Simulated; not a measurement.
# Ba2S6Ta2, PBE: a self-consistent calculation at fixed positions

Program: an electronic-structure code (development build), plane waves with its own PAW datasets. The cell matches entry 4343774 of the Crystallography Open Database, at 0.976 times its volume per atom.

## Input

Lengths are in Å, energies in eV and positions fractional. Keys for the starting density, mixing and convergence are left out.

```yaml
crystal:
  lattice:
    - [6.791547, 0.0, 0.0]
    - [-3.395774, 5.881653, 0.0]
    - [0.0, 0.0, 5.698313]
  atoms:
    - { symbol: Ba, position: [0.3333, 0.6667, 0.75] }
    - { symbol: Ba, position: [0.6666, 0.3333, 0.25] }
    - { symbol: S, position: [0.1686, 0.3372, 0.25] }
    - { symbol: S, position: [0.8314, 0.1686, 0.75] }
    - { symbol: S, position: [0.6628, 0.8314, 0.25] }
    - { symbol: S, position: [0.8314, 0.6628, 0.75] }
    - { symbol: S, position: [0.1686, 0.8314, 0.25] }
    - { symbol: S, position: [0.3372, 0.1686, 0.75] }
    - { symbol: Ta, position: [0.0, 0.0, 0.0] }
    - { symbol: Ta, position: [0.0, 0.0, 0.5] }
kpoints:
  mp_grid: { grid: [3, 3, 3], shift: [0.0, 0.0, 0.5] }
magnetization:
  spin_polarized: false
scf:
  occupations: { method: fermi_dirac, width: 0.0144 }
  lower_state_search: "off"
hamiltonian:
  pseudopotentials: { kind: paw }
  xc: pbe
basis:
  ecutwfc: 420
```

## Result

- Free energy: -37190.8484 eV per cell, -3719.0848 eV per atom (its zero depends on the PAW datasets)
- Energy extrapolated to zero smearing: -37190.8445 eV per cell
- Valence electrons: 82
- k-points at the start of the run: 8
- Spin: not polarised

Electrons near each atom are the smooth valence density's integral over a sphere (radii in Å: Ba 1.40, S 1.32, Ta 1.40). The spheres may overlap, only waves up to 11 Å⁻¹ are summed, and the values aren't ionic charges.

| Atom | Electrons |
|---|---|
| Ba 1 | 7.31 |
| Ba 2 | 7.31 |
| S 3 | 5.49 |
| S 4 | 5.49 |
| S 5 | 5.49 |
| S 6 | 5.49 |
| S 7 | 5.49 |
| S 8 | 5.49 |
| Ta 9 | 11.45 |
| Ta 10 | 11.45 |

Long-wave Fourier components of the smooth valence density, as its integral over the cell times exp(-iG·r), in electrons:

| h k l | d, Å | Re | Im |
|---|---|---|---|
| 0 1 0 | 5.882 | 18.5 | 0.00 |
| 1 0 0 | 5.882 | 18.5 | 0.00 |
| 1 -1 0 | 5.882 | 18.5 | 0.00 |
| 0 1 1 | 4.093 | -2.14 | 0.00 |
| 0 1 -1 | 4.093 | 2.14 | 0.00 |
| 1 0 1 | 4.093 | 2.14 | 0.00 |
| 1 0 -1 | 4.093 | -2.14 | 0.00 |
| 1 -1 1 | 4.093 | -2.14 | 0.00 |
| 1 -1 -1 | 4.093 | 2.14 | 0.00 |
| 1 1 0 | 3.396 | 16.7 | 0.00 |
| 1 -2 0 | 3.396 | 16.7 | 0.00 |
| 2 -1 0 | 3.396 | 16.7 | 0.01 |
| 0 2 0 | 2.941 | 1.81 | 0.00 |
| 2 0 0 | 2.941 | 1.81 | 0.00 |

This state isn't known to be the ground state.
